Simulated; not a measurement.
# In27, r2SCAN: a self-consistent calculation at fixed positions

Program: an electronic-structure code (development build), plane waves with its own PAW datasets. The cell is a slab in vacuum. It was generated, and needn't be a real material.

## Input

Lengths are in Å, energies in eV and positions fractional. Keys for the starting density, mixing and convergence are left out.

```yaml
crystal:
  lattice:
    - [3.480857, 0.0, 0.0]
    - [-0.254335, -3.459664, 0.0]
    - [0.0, 0.0, 71.604639]
  atoms:
    - { symbol: In, position: [0.248738, 0.28064, 0.016037] }
    - { symbol: In, position: [0.778689, 0.768043, 0.050185] }
    - { symbol: In, position: [0.255606, 0.218947, 0.082071] }
    - { symbol: In, position: [0.768283, 0.762797, 0.115656] }
    - { symbol: In, position: [0.25925, 0.280677, 0.149487] }
    - { symbol: In, position: [0.746662, 0.748364, 0.181551] }
    - { symbol: In, position: [0.247396, 0.197369, 0.21457] }
    - { symbol: In, position: [0.726703, 0.769656, 0.248389] }
    - { symbol: In, position: [0.272044, 0.265069, 0.281561] }
    - { symbol: In, position: [0.74716, 0.723568, 0.313424] }
    - { symbol: In, position: [0.209043, 0.267363, 0.34703] }
    - { symbol: In, position: [0.727174, 0.724872, 0.38015] }
    - { symbol: In, position: [0.251707, 0.230111, 0.414351] }
    - { symbol: In, position: [0.757237, 0.735278, 0.446694] }
    - { symbol: In, position: [0.275812, 0.262407, 0.479905] }
    - { symbol: In, position: [0.744775, 0.728457, 0.513858] }
    - { symbol: In, position: [0.265683, 0.249644, 0.546276] }
    - { symbol: In, position: [0.753394, 0.727901, 0.579534] }
    - { symbol: In, position: [0.277607, 0.235057, 0.612081] }
    - { symbol: In, position: [0.770849, 0.725896, 0.647037] }
    - { symbol: In, position: [0.273346, 0.227483, 0.678202] }
    - { symbol: In, position: [0.731415, 0.723662, 0.710432] }
    - { symbol: In, position: [0.271649, 0.265489, 0.74535] }
    - { symbol: In, position: [0.752866, 0.733075, 0.777179] }
    - { symbol: In, position: [0.245822, 0.257062, 0.810817] }
    - { symbol: In, position: [0.778792, 0.729868, 0.842676] }
    - { symbol: In, position: [0.238475, 0.253361, 0.875715] }
kpoints:
  mp_grid: { grid: [5, 5, 1], shift: [0.5, 0.5, 0.0] }
magnetization:
  spin_polarized: false
scf:
  occupations: { method: fermi_dirac }
  lower_state_search: "off"
hamiltonian:
  pseudopotentials: { kind: paw }
  xc: r2scan
basis:
  ecutwfc: 500
```

## Result

- Free energy: -151517.9580 eV per cell, -5611.7762 eV per atom (its zero depends on the PAW datasets)
- Energy extrapolated to zero smearing: -151517.7391 eV per cell
- Valence electrons: 351
- k-points at the start of the run: 13
- Spin: not polarised

Electrons near each atom are the smooth valence density's integral over a sphere (radii in Å: In 1.40). The spheres may overlap, only waves up to 11 Å⁻¹ are summed, and the values aren't ionic charges.

| Atom | Electrons |
|---|---|
| In 1 | 11.28 |
| In 2 | 11.33 |
| In 3 | 11.32 |
| In 4 | 11.31 |
| In 5 | 11.33 |
| In 6 | 11.33 |
| In 7 | 11.32 |
| In 8 | 11.32 |
| In 9 | 11.34 |
| In 10 | 11.33 |
| In 11 | 11.32 |
| In 12 | 11.31 |
| In 13 | 11.32 |
| In 14 | 11.33 |
| In 15 | 11.32 |
| In 16 | 11.32 |
| In 17 | 11.33 |
| In 18 | 11.33 |
| In 19 | 11.31 |
| In 20 | 11.33 |
| In 21 | 11.35 |
| In 22 | 11.32 |
| In 23 | 11.32 |
| In 24 | 11.33 |
| In 25 | 11.32 |
| In 26 | 11.34 |
| In 27 | 11.28 |

Long-wave Fourier components of the smooth valence density, as its integral over the cell times exp(-iG·r), in electrons:

| h k l | d, Å | Re | Im |
|---|---|---|---|
| 0 0 1 | 71.605 | -38.8 | -13.2 |
| 0 0 2 | 35.802 | -31.2 | -24.6 |
| 0 0 3 | 23.868 | -18.9 | -29.9 |
| 0 0 4 | 17.901 | -6.62 | -30.4 |
| 0 0 5 | 14.321 | 2.66 | -25.6 |
| 0 0 6 | 11.934 | 9.82 | -16.8 |
| 0 0 7 | 10.229 | 9.99 | -8.30 |
| 0 0 8 | 8.951 | 2.78 | -4.26 |
| 0 0 9 | 7.956 | 2.30 | 0.94 |
| 0 0 10 | 7.160 | -3.83 | 2.43 |
| 0 0 11 | 6.510 | -5.98 | -3.73 |
| 0 0 12 | 5.967 | -2.75 | -9.37 |
| 0 0 13 | 5.508 | -0.92 | -5.35 |
| 0 0 14 | 5.115 | -0.15 | -11.3 |

This state isn't known to be the ground state.
